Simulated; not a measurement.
# YbO2Si2, a composed functional: a self-consistent calculation at fixed positions

Program: an electronic-structure code (development build), plane waves with its own PAW datasets. The cell is a known structure type with other elements put in, at an estimated volume. It was generated, and needn't be a real material.

## Input

Lengths are in Å, energies in eV and positions fractional. Keys for the starting density, mixing and convergence are left out.

```yaml
crystal:
  lattice:
    - [0.0, 3.865847, 0.0]
    - [3.865847, 0.0, 0.0]
    - [1.932923, 1.932923, -4.70211]
  atoms:
    - { symbol: Yb, position: [0.0, 0.0, 0.0] }
    - { symbol: O, position: [0.75, 0.25, 0.5] }
    - { symbol: O, position: [0.25, 0.75, 0.5] }
    - { symbol: Si, position: [0.375, 0.375, 0.25] }
    - { symbol: Si, position: [0.625, 0.625, 0.75] }
kpoints:
  mp_grid: { grid: [5, 5, 4], shift: [0.0, 0.0, 0.5] }
magnetization:
  spin_polarized: false
scf:
  occupations: { method: fermi_dirac, width: 0.0286 }
  lower_state_search: "off"
hamiltonian:
  pseudopotentials: { kind: paw }
  xc: { exchange: pbe, correlation: lyp }
basis:
  ecutwfc: 420
```

## Result

- Free energy: -16191.4870 eV per cell, -3238.2974 eV per atom (its zero depends on the PAW datasets)
- Energy extrapolated to zero smearing: -16191.4777 eV per cell
- Valence electrons: 44
- k-points at the start of the run: 30
- Spin: not polarised

Electrons near each atom are the smooth valence density's integral over a sphere (radii in Å: Yb 1.40, O 0.95, Si 1.40). The spheres may overlap, only waves up to 11 Å⁻¹ are summed, and the values aren't ionic charges.

| Atom | Electrons |
|---|---|
| Yb 1 | 22.12 |
| O 2 | 5.55 |
| O 3 | 5.55 |
| Si 4 | 3.29 |
| Si 5 | 3.29 |

Long-wave Fourier components of the smooth valence density, as its integral over the cell times exp(-iG·r), in electrons:

| h k l | d, Å | Re | Im |
|---|---|---|---|
| 0 0 1 | 4.702 | 9.65 | 0.00 |
| 0 1 1 | 3.575 | 15.7 | 0.00 |
| 1 0 1 | 3.575 | 15.7 | 0.00 |
| 0 1 0 | 3.575 | 15.7 | 0.00 |
| 1 0 0 | 3.575 | 15.7 | 0.00 |
| 1 1 1 | 2.734 | 8.55 | 0.00 |
| 1 -1 0 | 2.734 | 8.55 | 0.00 |
| 0 1 -1 | 2.435 | 14.8 | 0.00 |
| 1 0 -1 | 2.435 | 14.8 | 0.00 |
| 0 1 2 | 2.435 | 14.8 | 0.00 |
| 1 0 2 | 2.435 | 14.8 | 0.00 |
| 1 1 0 | 2.363 | 21.5 | 0.00 |
| 1 1 2 | 2.363 | 21.5 | 0.00 |
| 1 -1 1 | 2.363 | 21.5 | 0.00 |

This state isn't known to be the ground state.
